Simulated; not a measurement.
# Ca2W2O8, PBE with spin-orbit coupling: a self-consistent calculation at fixed positions

Program: an electronic-structure code (development build), plane waves with its own PAW datasets. The cell is strained, with displaced atoms. It was generated, and needn't be a real material.

## Input

Lengths are in Å, energies in eV and positions fractional. Keys for the starting density, mixing and convergence are left out.

```yaml
crystal:
  lattice:
    - [0.01541, 5.005137, 0.111234]
    - [5.216645, 0.01541, -0.001595]
    - [2.617758, 2.389634, -5.844005]
  atoms:
    - { symbol: Ca, position: [0.86962, 0.626519, 0.752559] }
    - { symbol: Ca, position: [0.125561, 0.38271, 0.248385] }
    - { symbol: W, position: [0.372589, 0.121136, 0.757183] }
    - { symbol: W, position: [0.627292, 0.878334, 0.24363] }
    - { symbol: O, position: [0.698773, 0.3621, 0.578038] }
    - { symbol: O, position: [0.854894, 0.726157, 0.07984] }
    - { symbol: O, position: [0.226485, 0.064405, 0.570553] }
    - { symbol: O, position: [0.560558, 0.200425, 0.078344] }
    - { symbol: O, position: [0.298621, 0.639769, 0.419156] }
    - { symbol: O, position: [0.135571, 0.285463, 0.919209] }
    - { symbol: O, position: [0.781809, 0.94497, 0.417138] }
    - { symbol: O, position: [0.432085, 0.801344, 0.926706] }
kpoints:
  mp_grid: { grid: [4, 4, 3], shift: [0.0, 0.0, 0.0] }
magnetization:
  noncollinear: true
  spin_orbit: true
scf:
  occupations: { method: fermi_dirac }
hamiltonian:
  pseudopotentials: { kind: paw_fr }
  xc: pbe
basis:
  ecutwfc: 420
```

## Result

- Free energy: -29003.5353 eV per cell, -2416.9613 eV per atom (its zero depends on the PAW datasets)
- Energy extrapolated to zero smearing: -29003.5353 eV per cell
- Valence electrons: 96
- k-points at the start of the run: 26
- Spin: spinor wavefunctions, with every site's spin moment under 0.01 μB

Electrons near each atom are the smooth valence density's integral over a sphere (radii in Å: Ca 1.40, W 1.40, O 0.95). The spheres may overlap, only waves up to 11 Å⁻¹ are summed, and the values aren't ionic charges.

| Atom | Electrons |
|---|---|
| Ca 1 | 8.46 |
| Ca 2 | 8.48 |
| W 3 | 14.19 |
| W 4 | 14.42 |
| O 5 | 5.77 |
| O 6 | 5.86 |
| O 7 | 5.79 |
| O 8 | 5.86 |
| O 9 | 5.77 |
| O 10 | 5.79 |
| O 11 | 5.83 |
| O 12 | 5.87 |

Long-wave Fourier components of the smooth valence density, as its integral over the cell times exp(-iG·r), in electrons:

| h k l | d, Å | Re | Im |
|---|---|---|---|
| 0 0 1 | 5.895 | 1.12 | -0.63 |
| 0 1 1 | 4.772 | 8.93 | 0.18 |
| 0 1 0 | 4.769 | 8.44 | 0.12 |
| 1 0 0 | 4.677 | -8.29 | 0.03 |
| 1 0 1 | 4.535 | 7.67 | 0.15 |
| 1 1 1 | 3.621 | 0.19 | -0.16 |
| 1 -1 0 | 3.599 | -0.43 | 0.20 |
| 1 0 -1 | 3.156 | -9.18 | 0.17 |
| 0 1 2 | 3.140 | -7.54 | -0.27 |
| 0 1 -1 | 3.138 | -8.63 | 0.66 |
| 1 1 0 | 3.128 | -27.1 | 0.34 |
| 1 -1 -1 | 3.116 | -27.4 | 0.16 |
| 1 1 2 | 3.045 | 26.5 | -0.51 |
| 1 -1 1 | 3.030 | 26.3 | 0.57 |

This state isn't known to be the ground state.
